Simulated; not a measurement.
# PtZn6Rh, r2SCAN: a self-consistent calculation at fixed positions

Program: an electronic-structure code (development build), plane waves with its own PAW datasets. The cell is a known structure type with other elements put in, at an estimated volume. It was generated, and needn't be a real material.

## Input

Lengths are in Å, energies in eV and positions fractional. Keys for the starting density, mixing and convergence are left out.

```yaml
crystal:
  lattice:
    - [2.692319, 4.663225, 0.0]
    - [-2.692319, 4.663225, 0.0]
    - [0.0, -3.108817, 4.980973]
  atoms:
    - { symbol: Pt, position: [0.0, 0.0, 0.0] }
    - { symbol: Zn, position: [0.234, 0.644, 0.745] }
    - { symbol: Zn, position: [0.867, 0.234, 0.745] }
    - { symbol: Zn, position: [0.644, 0.867, 0.745] }
    - { symbol: Zn, position: [0.766, 0.356, 0.255] }
    - { symbol: Zn, position: [0.133, 0.766, 0.255] }
    - { symbol: Zn, position: [0.356, 0.133, 0.255] }
    - { symbol: Rh, position: [0.5, 0.5, 0.5] }
kpoints:
  mp_grid: { grid: [4, 4, 4], shift: [0.0, 0.0, 0.0] }
magnetization:
  spin_polarized: false
scf:
  occupations: { method: methfessel_paxton, width: 0.0244 }
  lower_state_search: "off"
hamiltonian:
  pseudopotentials: { kind: paw }
  xc: r2scan
basis:
  ecutwfc: 500
```

## Result

- Free energy: -38893.8553 eV per cell, -4861.7319 eV per atom (its zero depends on the PAW datasets)
- Energy extrapolated to zero smearing: -38893.8551 eV per cell
- Valence electrons: 107
- k-points at the start of the run: 14
- Spin: not polarised

Electrons near each atom are the smooth valence density's integral over a sphere (radii in Å: Pt 1.40, Zn 1.40, Rh 1.40). The spheres may overlap, only waves up to 11 Å⁻¹ are summed, and the values aren't ionic charges.

| Atom | Electrons |
|---|---|
| Pt 1 | 19.02 |
| Zn 2 | 12.39 |
| Zn 3 | 12.39 |
| Zn 4 | 12.39 |
| Zn 5 | 12.39 |
| Zn 6 | 12.39 |
| Zn 7 | 12.39 |
| Rh 8 | 17.78 |

Long-wave Fourier components of the smooth valence density, as its integral over the cell times exp(-iG·r), in electrons:

| h k l | d, Å | Re | Im |
|---|---|---|---|
| 0 0 1 | 4.981 | -1.39 | 0.00 |
| 1 1 -1 | 4.452 | 3.52 | 0.00 |
| 0 1 0 | 4.452 | 3.52 | 0.00 |
| 1 0 0 | 4.452 | 3.52 | 0.00 |
| 0 1 -1 | 3.956 | 36.6 | 0.00 |
| 1 1 0 | 3.956 | 36.6 | 0.00 |
| 1 0 -1 | 3.956 | 36.6 | 0.00 |
| 0 1 1 | 2.916 | 12.2 | 0.00 |
| 1 0 1 | 2.916 | 12.2 | 0.00 |
| 1 1 -2 | 2.916 | 12.2 | 0.00 |
| 1 2 -1 | 2.692 | -1.79 | 0.00 |
| 1 -1 0 | 2.692 | -1.79 | 0.00 |
| 2 1 -1 | 2.692 | -1.79 | 0.00 |
| 0 1 -2 | 2.516 | -2.87 | 0.00 |

This state isn't known to be the ground state.
